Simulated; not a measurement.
# BiS, PBE with spin-orbit coupling: a self-consistent calculation at fixed positions

Program: an electronic-structure code (development build), plane waves with its own PAW datasets. The cell is a known structure type with other elements put in, then strained and with its atoms displaced. It was generated, and needn't be a real material.

## Input

Lengths are in Å, energies in eV and positions fractional. Keys for the starting density, mixing and convergence are left out.

```yaml
crystal:
  lattice:
    - [-0.027578, 2.894217, 2.959362]
    - [2.788139, 0.083762, 2.848021]
    - [2.928315, 2.923052, -0.056414]
  atoms:
    - { symbol: Bi, position: [0.885395, 0.144612, 0.011142] }
    - { symbol: S, position: [0.504583, 0.510469, 0.429967] }
kpoints:
  mp_grid: { grid: [5, 6, 5], shift: [0.0, 0.0, 0.0] }
magnetization:
  noncollinear: true
  spin_orbit: true
scf:
  occupations: { method: fermi_dirac }
hamiltonian:
  pseudopotentials: { kind: paw_fr }
  xc: pbe
basis:
  ecutwfc: 420
```

## Result

- Free energy: -13339.6140 eV per cell, -6669.8070 eV per atom (its zero depends on the PAW datasets)
- Energy extrapolated to zero smearing: -13339.5887 eV per cell
- Valence electrons: 21
- k-points at the start of the run: 76
- Spin: spinor wavefunctions, with every site's spin moment under 0.01 μB

Electrons near each atom are the smooth valence density's integral over a sphere (radii in Å: Bi 1.40, S 1.32). The spheres may overlap, only waves up to 11 Å⁻¹ are summed, and the values aren't ionic charges.

| Atom | Electrons |
|---|---|
| Bi 1 | 12.98 |
| S 2 | 5.46 |

Long-wave Fourier components of the smooth valence density, as its integral over the cell times exp(-iG·r), in electrons:

| h k l | d, Å | Re | Im |
|---|---|---|---|
| 0 0 1 | 3.423 | 6.06 | -1.98 |
| 1 0 0 | 3.375 | 3.54 | 5.92 |
| 1 1 1 | 3.336 | 5.57 | -3.28 |
| 0 1 0 | 3.208 | 2.29 | -6.46 |
| 1 1 0 | 2.928 | 10.1 | -1.68 |
| 0 1 1 | 2.867 | 6.55 | -5.26 |
| 1 0 1 | 2.865 | 8.22 | 5.52 |
| 1 0 -1 | 2.111 | 4.35 | 2.93 |
| 2 1 1 | 2.069 | 5.10 | 2.38 |
| 1 1 2 | 2.068 | 5.10 | -0.80 |
| 0 1 -1 | 2.027 | 3.77 | -3.78 |
| 1 2 1 | 1.991 | 2.46 | -3.75 |
| 1 -1 0 | 1.987 | 0.53 | 4.32 |
| 2 1 0 | 1.791 | 2.62 | 1.87 |

This state isn't known to be the ground state.
